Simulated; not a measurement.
# W2O8Cd2, a composed functional: a self-consistent calculation at fixed positions

Program: an electronic-structure code (development build), plane waves with its own PAW datasets. The cell is disordered. It was generated, and needn't be a real material.

## Input

Lengths are in Å, energies in eV and positions fractional. Keys for the starting density, mixing and convergence are left out.

```yaml
crystal:
  lattice:
    - [5.406245, 0.8454, 0.200779]
    - [0.392807, 4.775248, -0.349717]
    - [-1.210573, 0.303184, 5.938564]
  atoms:
    - { symbol: W, position: [0.147308, 0.435001, 0.169643] }
    - { symbol: W, position: [0.330799, 0.879854, 0.930112] }
    - { symbol: O, position: [0.59646, 0.444029, 0.239673] }
    - { symbol: O, position: [0.787128, 0.34264, 0.714751] }
    - { symbol: O, position: [0.612643, 0.066028, 0.618434] }
    - { symbol: O, position: [0.433438, 0.348493, 0.875084] }
    - { symbol: O, position: [0.708091, 0.501614, 0.980518] }
    - { symbol: O, position: [0.883919, 0.336088, 0.43959] }
    - { symbol: O, position: [0.77678, 0.721506, 0.773647] }
    - { symbol: O, position: [0.642482, 0.659387, 0.488808] }
    - { symbol: Cd, position: [0.008325, 0.846077, 0.517489] }
    - { symbol: Cd, position: [0.817706, 0.024548, 0.076901] }
kpoints:
  mp_grid: { grid: [4, 4, 3], shift: [0.5, 0.0, 0.5] }
magnetization:
  spin_polarized: false
scf:
  occupations: { method: fermi_dirac }
  lower_state_search: "off"
hamiltonian:
  pseudopotentials: { kind: paw }
  xc: { exchange: { rpw86: 0.23, slater: 0.77 }, correlation: vwn5 }
basis:
  ecutwfc: 420
```

## Result

- Free energy: -41251.3441 eV per cell, -3437.6120 eV per atom (its zero depends on the PAW datasets)
- Energy extrapolated to zero smearing: -41251.1924 eV per cell
- Valence electrons: 116
- k-points at the start of the run: 24
- Spin: not polarised

Electrons near each atom are the smooth valence density's integral over a sphere (radii in Å: W 1.40, O 0.95, Cd 1.40). The spheres may overlap, only waves up to 11 Å⁻¹ are summed, and the values aren't ionic charges.

| Atom | Electrons |
|---|---|
| W 1 | 11.90 |
| W 2 | 11.88 |
| O 3 | 5.41 |
| O 4 | 5.35 |
| O 5 | 5.33 |
| O 6 | 5.41 |
| O 7 | 5.48 |
| O 8 | 5.42 |
| O 9 | 5.44 |
| O 10 | 5.34 |
| Cd 11 | 18.81 |
| Cd 12 | 18.86 |

Long-wave Fourier components of the smooth valence density, as its integral over the cell times exp(-iG·r), in electrons:

| h k l | d, Å | Re | Im |
|---|---|---|---|
| 0 0 1 | 5.997 | 8.72 | -0.32 |
| 1 0 0 | 5.268 | 13.5 | 24.1 |
| 0 1 0 | 4.674 | 6.38 | 6.68 |
| 1 0 -1 | 4.286 | -11.0 | 5.54 |
| 1 1 0 | 3.976 | 15.0 | 11.3 |
| 1 0 1 | 3.694 | -15.7 | -12.2 |
| 0 1 -1 | 3.691 | 9.14 | -17.0 |
| 0 1 1 | 3.682 | -5.79 | -4.43 |
| 1 1 -1 | 3.503 | -6.59 | 1.33 |
| 1 -1 0 | 3.156 | 5.46 | -3.52 |
| 1 1 1 | 3.152 | 4.86 | -3.25 |
| 0 0 2 | 2.998 | 21.3 | -11.2 |
| 1 -1 -1 | 2.899 | -17.4 | 18.8 |
| 1 0 -2 | 2.790 | 0.42 | 16.3 |

This state isn't known to be the ground state.
